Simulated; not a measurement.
# Se4VCdCu2, r2SCAN: a self-consistent calculation at fixed positions

Program: an electronic-structure code (development build), plane waves with its own PAW datasets. The cell is a known structure type with other elements put in, then strained and with its atoms displaced. It was generated, and needn't be a real material.

## Input

Lengths are in Å, energies in eV and positions fractional. Keys for the starting density, mixing and convergence are left out.

```yaml
crystal:
  lattice:
    - [0.030885, 5.602683, 0.107605]
    - [5.853895, 0.030885, 0.128139]
    - [2.817145, 2.711609, -5.494119]
  atoms:
    - { symbol: Se, position: [0.406461, 0.398343, 0.728196] }
    - { symbol: Se, position: [0.604625, 0.1242, 0.271392] }
    - { symbol: Se, position: [0.8779, 0.883479, 0.7194] }
    - { symbol: Se, position: [0.12407, 0.585329, 0.282478] }
    - { symbol: V, position: [0.505004, 0.491884, 0.008075] }
    - { symbol: Cd, position: [0.000166, 0.996342, 0.998872] }
    - { symbol: Cu, position: [0.7435, 0.248191, 0.505578] }
    - { symbol: Cu, position: [0.246006, 0.753689, 0.49592] }
kpoints:
  mp_grid: { grid: [4, 4, 3], shift: [0.0, 0.5, 0.5] }
magnetization:
  spin_polarized: false
scf:
  occupations: { method: fermi_dirac, width: 0.0269 }
  lower_state_search: "off"
hamiltonian:
  pseudopotentials: { kind: paw }
  xc: r2scan
basis:
  ecutwfc: 500
```

## Result

- Free energy: -46363.5822 eV per cell, -5795.4478 eV per atom (its zero depends on the PAW datasets)
- Energy extrapolated to zero smearing: -46363.5721 eV per cell
- Valence electrons: 135
- k-points at the start of the run: 24
- Spin: not polarised

Electrons near each atom are the smooth valence density's integral over a sphere (radii in Å: Se 1.40, V 1.40, Cd 1.40, Cu 1.40). The spheres may overlap, only waves up to 11 Å⁻¹ are summed, and the values aren't ionic charges.

| Atom | Electrons |
|---|---|
| Se 1 | 15.19 |
| Se 2 | 15.22 |
| Se 3 | 15.19 |
| Se 4 | 15.19 |
| V 5 | 12.00 |
| Cd 6 | 18.74 |
| Cu 7 | 18.71 |
| Cu 8 | 18.62 |

Long-wave Fourier components of the smooth valence density, as its integral over the cell times exp(-iG·r), in electrons:

| h k l | d, Å | Re | Im |
|---|---|---|---|
| 0 0 1 | 5.605 | -15.6 | -0.23 |
| 0 1 0 | 5.282 | 4.04 | -1.84 |
| 0 1 1 | 5.095 | 3.74 | 0.74 |
| 1 0 0 | 5.086 | 3.37 | 0.96 |
| 1 0 1 | 4.936 | 1.71 | 0.59 |
| 1 1 1 | 4.064 | -6.55 | 1.19 |
| 1 -1 0 | 4.026 | -6.48 | -1.14 |
| 1 1 0 | 3.385 | 54.2 | 47.1 |
| 1 -1 1 | 3.275 | 54.5 | 44.2 |
| 1 -1 -1 | 3.265 | 51.5 | -44.6 |
| 0 1 -1 | 3.214 | 7.56 | -2.15 |
| 1 1 2 | 3.204 | 51.9 | -44.3 |
| 1 0 -1 | 3.163 | 8.25 | 0.12 |
| 0 1 2 | 3.088 | 6.93 | 0.39 |

This state isn't known to be the ground state.
